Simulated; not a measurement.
# Cu2O4Ag2, PBEsol +U: a self-consistent calculation at fixed positions

Program: an electronic-structure code (development build), plane waves with its own PAW datasets. The cell is a known structure type with other elements put in, at an estimated volume. It was generated, and needn't be a real material.

## Input

Lengths are in Å, energies in eV and positions fractional. Keys for the starting density, mixing and convergence are left out.

```yaml
crystal:
  lattice:
    - [5.942814, 0.0, 0.0]
    - [-1.485703, 2.573318, 0.0]
    - [0.0, -1.715542, 6.141902]
  atoms:
    - { symbol: Cu, position: [0.25, 0.0, 0.5] }
    - { symbol: Cu, position: [0.75, 0.0, 0.5] }
    - { symbol: O, position: [0.05595, 0.2238, 0.3357] }
    - { symbol: O, position: [0.55595, 0.2238, 0.3357] }
    - { symbol: O, position: [0.44405, 0.7762, 0.6643] }
    - { symbol: O, position: [0.94405, 0.7762, 0.6643] }
    - { symbol: Ag, position: [0.0, 0.0, 0.0] }
    - { symbol: Ag, position: [0.5, 0.0, 0.0] }
kpoints:
  mp_grid: { grid: [4, 7, 3], shift: [0.0, 0.5, 0.5] }
magnetization:
  spin_polarized: true
  magnetic_field: 253.88
scf:
  occupations: { method: fermi_dirac }
hamiltonian:
  pseudopotentials: { kind: paw }
  xc: pbesol
  hubbard: { projectors: atomic, sites: [{ species: Cu, l: d, u_eff: 6.11 }] }
basis:
  ecutwfc: 420
```

## Result

- Free energy: -30455.2866 eV per cell, -3806.9108 eV per atom (its zero depends on the PAW datasets)
- Energy extrapolated to zero smearing: -30455.2223 eV per cell
- Valence electrons: 100
- k-points at the start of the run: 43
- Spin: collinear
- Total spin moment of the cell: about 3.1 μB

Electrons near each atom are the smooth valence density's integral over a sphere (radii in Å: Cu 1.40, O 0.95, Ag 1.40). The spheres may overlap, only waves up to 11 Å⁻¹ are summed, and the values aren't ionic charges. The spin moments are the program's own, from other spheres that don't overlap.

| Atom | Electrons | Spin moment, μB |
|---|---|---|
| Cu 1 | 19.33 | 0.64 |
| Cu 2 | 19.33 | 0.64 |
| O 3 | 5.58 | 0.38 |
| O 4 | 5.58 | 0.38 |
| O 5 | 5.58 | 0.38 |
| O 6 | 5.58 | 0.38 |
| Ag 7 | 18.13 | 0.06 |
| Ag 8 | 18.13 | 0.06 |

Long-wave Fourier components of the smooth valence density, as the integral over the cell of the density times exp(-iG·r), in electrons:

| h k l | d, Å | Re | Im |
|---|---|---|---|
| 0 0 1 | 6.142 | -12.7 | 0.00 |
| 0 0 2 | 3.071 | 46.3 | 0.00 |
| 2 -1 0 | 2.549 | 7.09 | 0.00 |
| 0 1 -1 | 2.549 | 7.09 | 0.00 |
| 2 0 0 | 2.549 | 7.10 | 0.00 |
| 2 -1 1 | 2.478 | 50.1 | 0.00 |
| 0 1 0 | 2.478 | 50.1 | 0.00 |
| 2 0 -1 | 2.478 | 50.1 | 0.00 |
| 0 1 -2 | 2.247 | 31.1 | 0.00 |
| 2 -1 -1 | 2.247 | 31.1 | 0.00 |
| 2 0 1 | 2.247 | 31.1 | 0.00 |
| 2 -1 2 | 2.110 | -17.5 | 0.00 |
| 0 1 1 | 2.110 | -17.5 | 0.00 |
| 2 0 -2 | 2.110 | -17.5 | 0.00 |

This state isn't known to be the ground state.
